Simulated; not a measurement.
# SrCeO3, r2SCAN: a self-consistent calculation at fixed positions

Program: an electronic-structure code (development build), plane waves with its own PAW datasets. The cell is a known structure type with other elements put in, at an estimated volume. It was generated, and needn't be a real material.

## Input

Lengths are in Å, energies in eV and positions fractional. Keys for the starting density, mixing and convergence are left out.

```yaml
crystal:
  lattice:
    - [4.284402, 0.0, 0.0]
    - [0.0, 4.284402, 0.0]
    - [0.0, 0.0, 4.284402]
  atoms:
    - { symbol: Sr, position: [0.0, 0.0, 0.0] }
    - { symbol: Ce, position: [0.5, 0.5, 0.5] }
    - { symbol: O, position: [0.5, 0.5, 0.0] }
    - { symbol: O, position: [0.0, 0.5, 0.5] }
    - { symbol: O, position: [0.5, 0.0, 0.5] }
kpoints:
  mp_grid: { grid: [4, 4, 4], shift: [0.5, 0.5, 0.5] }
magnetization:
  spin_polarized: false
scf:
  occupations: { method: gaussian, width: 0.2096 }
  lower_state_search: "off"
hamiltonian:
  pseudopotentials: { kind: paw }
  xc: r2scan
basis:
  ecutwfc: 500
```

## Result

- Free energy: -11858.7685 eV per cell, -2371.7537 eV per atom (its zero depends on the PAW datasets)
- Energy extrapolated to zero smearing: -11858.7685 eV per cell
- Valence electrons: 40
- k-points at the start of the run: 4
- Spin: not polarised

Electrons near each atom are the smooth valence density's integral over a sphere (radii in Å: Sr 1.40, Ce 1.40, O 0.95). The spheres may overlap, only waves up to 11 Å⁻¹ are summed, and the values aren't ionic charges.

| Atom | Electrons |
|---|---|
| Sr 1 | 7.90 |
| Ce 2 | 9.93 |
| O 3 | 5.75 |
| O 4 | 5.75 |
| O 5 | 5.75 |

Long-wave Fourier components of the smooth valence density, as the integral over the cell of the density times exp(-iG·r), in electrons:

| h k l | d, Å | Re | Im |
|---|---|---|---|
| 0 0 1 | 4.284 | -6.23 | 0.00 |
| 0 1 0 | 4.284 | -6.23 | 0.00 |
| 1 0 0 | 4.284 | -6.23 | 0.00 |
| 0 1 1 | 3.030 | 4.70 | 0.00 |
| 0 1 -1 | 3.030 | 4.70 | 0.00 |
| 1 0 1 | 3.030 | 4.70 | 0.00 |
| 1 0 -1 | 3.030 | 4.70 | 0.00 |
| 1 1 0 | 3.030 | 4.70 | 0.00 |
| 1 -1 0 | 3.030 | 4.70 | 0.00 |
| 1 1 1 | 2.474 | 12.3 | 0.00 |
| 1 1 -1 | 2.474 | 12.3 | 0.00 |
| 1 -1 1 | 2.474 | 12.3 | 0.00 |
| 1 -1 -1 | 2.474 | 12.3 | 0.00 |
| 0 0 2 | 2.142 | 14.7 | 0.00 |

This state isn't known to be the ground state. Spin polarisation was switched off, and a magnetic state may lie much lower.
